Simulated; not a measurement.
# Fe3PO7, PBE +U: a self-consistent calculation at fixed positions

Program: an electronic-structure code (development build), plane waves with its own PAW datasets. The cell matches entry 9012186 of the Crystallography Open Database, at 1.042 times its volume per atom.

## Input

Lengths are in Å, energies in eV and positions fractional. Keys for the starting density, mixing and convergence are left out.

```yaml
crystal:
  lattice:
    - [4.05889875, 2.34340311, 2.31961551]
    - [-4.05889875, 2.34340311, 2.31961551]
    - [0.0, -4.68681636, 2.31961551]
  atoms:
    - { symbol: Fe, position: [0.5395, 0.1485, 0.5395] }
    - { symbol: Fe, position: [0.5395, 0.5395, 0.1485] }
    - { symbol: Fe, position: [0.1485, 0.5395, 0.5395] }
    - { symbol: P, position: [0.0, 0.0, 0.0] }
    - { symbol: O, position: [0.2289, 0.2289, 0.2289] }
    - { symbol: O, position: [0.3895, 0.7668, 0.3895] }
    - { symbol: O, position: [0.3895, 0.3895, 0.7668] }
    - { symbol: O, position: [0.7668, 0.3895, 0.3895] }
    - { symbol: O, position: [0.833, 0.144, 0.833] }
    - { symbol: O, position: [0.833, 0.833, 0.144] }
    - { symbol: O, position: [0.144, 0.833, 0.833] }
kpoints:
  mp_grid: { grid: [4, 4, 4], shift: [0.5, 0.5, 0.5] }
magnetization:
  spin_polarized: true
scf:
  occupations: { method: fermi_dirac, width: 0.0899 }
hamiltonian:
  pseudopotentials: { kind: paw }
  xc: pbe
  hubbard:
    projectors: all-electron-ortho-atomic
    sites: [{ species: Fe, l: d, u_eff: 4.16 }]
basis:
  ecutwfc: 420
```

## Result

- Free energy: -18163.9032 eV per cell, -1651.2639 eV per atom (its zero depends on the PAW datasets)
- Energy extrapolated to zero smearing: -18163.9032 eV per cell
- Valence electrons: 95
- k-points at the start of the run: 32 (the crystal's symmetry wasn't imposed)
- Spin: collinear
- Total spin moment of the cell: about 5.0 μB

Electrons near each atom are the smooth valence density's integral over a sphere (radii in Å: Fe 1.40, P 1.39, O 0.95). The spheres may overlap, only waves up to 11 Å⁻¹ are summed, and the values aren't ionic charges. The spin moments are the program's own, from other spheres that don't overlap.

| Atom | Electrons | Spin moment, μB |
|---|---|---|
| Fe 1 | 15.73 | -3.78 |
| Fe 2 | 15.72 | 3.83 |
| Fe 3 | 15.72 | 3.83 |
| P 4 | 9.71 | 0.01 |
| O 5 | 5.88 | 0.05 |
| O 6 | 5.73 | 0.14 |
| O 7 | 5.73 | 0.12 |
| O 8 | 5.73 | 0.12 |
| O 9 | 5.93 | -0.07 |
| O 10 | 5.93 | 0.09 |
| O 11 | 5.93 | 0.09 |

Long-wave Fourier components of the smooth valence density, as its integral over the cell times exp(-iG·r), in electrons:

| h k l | d, Å | Re | Im |
|---|---|---|---|
| 0 0 1 | 4.946 | -13.4 | -5.96 |
| 0 1 0 | 4.946 | -13.4 | -5.98 |
| 1 0 0 | 4.946 | -13.4 | -5.96 |
| 1 0 -1 | 4.059 | -0.23 | 0.00 |
| 0 1 -1 | 4.059 | -0.25 | 0.01 |
| 1 -1 0 | 4.059 | -0.25 | -0.01 |
| 1 -1 1 | 3.138 | 32.8 | -15.8 |
| 1 -1 -1 | 3.138 | 32.8 | 15.8 |
| 1 1 -1 | 3.138 | 32.8 | -15.8 |
| 0 1 1 | 3.118 | 11.4 | 16.5 |
| 1 0 1 | 3.118 | 11.4 | 16.5 |
| 1 1 0 | 3.118 | 11.4 | 16.5 |
| 0 1 -2 | 2.482 | -1.15 | -9.62 |
| 1 0 -2 | 2.482 | -1.16 | -9.62 |

This state isn't known to be the ground state.
